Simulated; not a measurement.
# CoPr3P4, r2SCAN: a self-consistent calculation at fixed positions

Program: an electronic-structure code (development build), plane waves with its own PAW datasets. The cell is a known structure type with other elements put in, at an estimated volume. It was generated, and needn't be a real material.

## Input

Lengths are in Å, energies in eV and positions fractional. Keys for the starting density, mixing and convergence are left out.

```yaml
crystal:
  lattice:
    - [0.0, 5.236705, 0.0]
    - [4.065416, 0.0, 0.0]
    - [2.032708, 2.618353, -7.18028]
  atoms:
    - { symbol: Co, position: [0.0, 0.5, 0.0] }
    - { symbol: Pr, position: [0.5, 0.0, 0.0] }
    - { symbol: Pr, position: [0.81198, 0.81198, 0.37604] }
    - { symbol: Pr, position: [0.18802, 0.18802, 0.62396] }
    - { symbol: P, position: [0.45857, 0.6248, 0.7504] }
    - { symbol: P, position: [0.79103, 0.6248, 0.7504] }
    - { symbol: P, position: [0.54143, 0.3752, 0.2496] }
    - { symbol: P, position: [0.20897, 0.3752, 0.2496] }
kpoints:
  mp_grid: { grid: [4, 5, 3], shift: [0.5, 0.5, 0.5] }
magnetization:
  spin_polarized: false
scf:
  occupations: { method: fermi_dirac, width: 0.0229 }
  lower_state_search: standard
hamiltonian:
  pseudopotentials: { kind: paw }
  xc: r2scan
basis:
  ecutwfc: 500
```

## Result

- Free energy: -29013.6740 eV per cell, -3626.7092 eV per atom (its zero depends on the PAW datasets)
- Energy extrapolated to zero smearing: -29013.6455 eV per cell
- Valence electrons: 76
- k-points at the start of the run: 30
- Spin: not polarised

Electrons near each atom are the smooth valence density's integral over a sphere (radii in Å: Co 1.39, Pr 1.40, P 1.39). The spheres may overlap, only waves up to 11 Å⁻¹ are summed, and the values aren't ionic charges.

| Atom | Electrons |
|---|---|
| Co 1 | 16.51 |
| Pr 2 | 10.58 |
| Pr 3 | 10.54 |
| Pr 4 | 10.54 |
| P 5 | 5.58 |
| P 6 | 5.58 |
| P 7 | 5.58 |
| P 8 | 5.58 |

Long-wave Fourier components of the smooth valence density, as its integral over the cell times exp(-iG·r), in electrons:

| h k l | d, Å | Re | Im |
|---|---|---|---|
| 0 0 1 | 7.180 | 11.5 | 0.00 |
| 1 0 1 | 4.920 | 7.99 | 0.00 |
| 1 0 0 | 4.920 | 7.97 | 0.00 |
| 0 1 0 | 3.912 | -8.54 | 0.00 |
| 0 1 1 | 3.912 | -8.54 | 0.00 |
| 0 0 2 | 3.590 | 10.9 | 0.00 |
| 1 0 2 | 3.533 | -2.32 | 0.00 |
| 1 0 -1 | 3.533 | -2.33 | 0.00 |
| 1 1 1 | 3.211 | -2.63 | 0.00 |
| 1 -1 0 | 3.211 | -2.63 | 0.00 |
| 0 1 2 | 3.099 | -12.1 | 0.00 |
| 0 1 -1 | 3.099 | -12.1 | 0.00 |
| 1 1 0 | 2.932 | -25.5 | 0.00 |
| 1 1 2 | 2.932 | -25.5 | 0.00 |

This state isn't known to be the ground state.
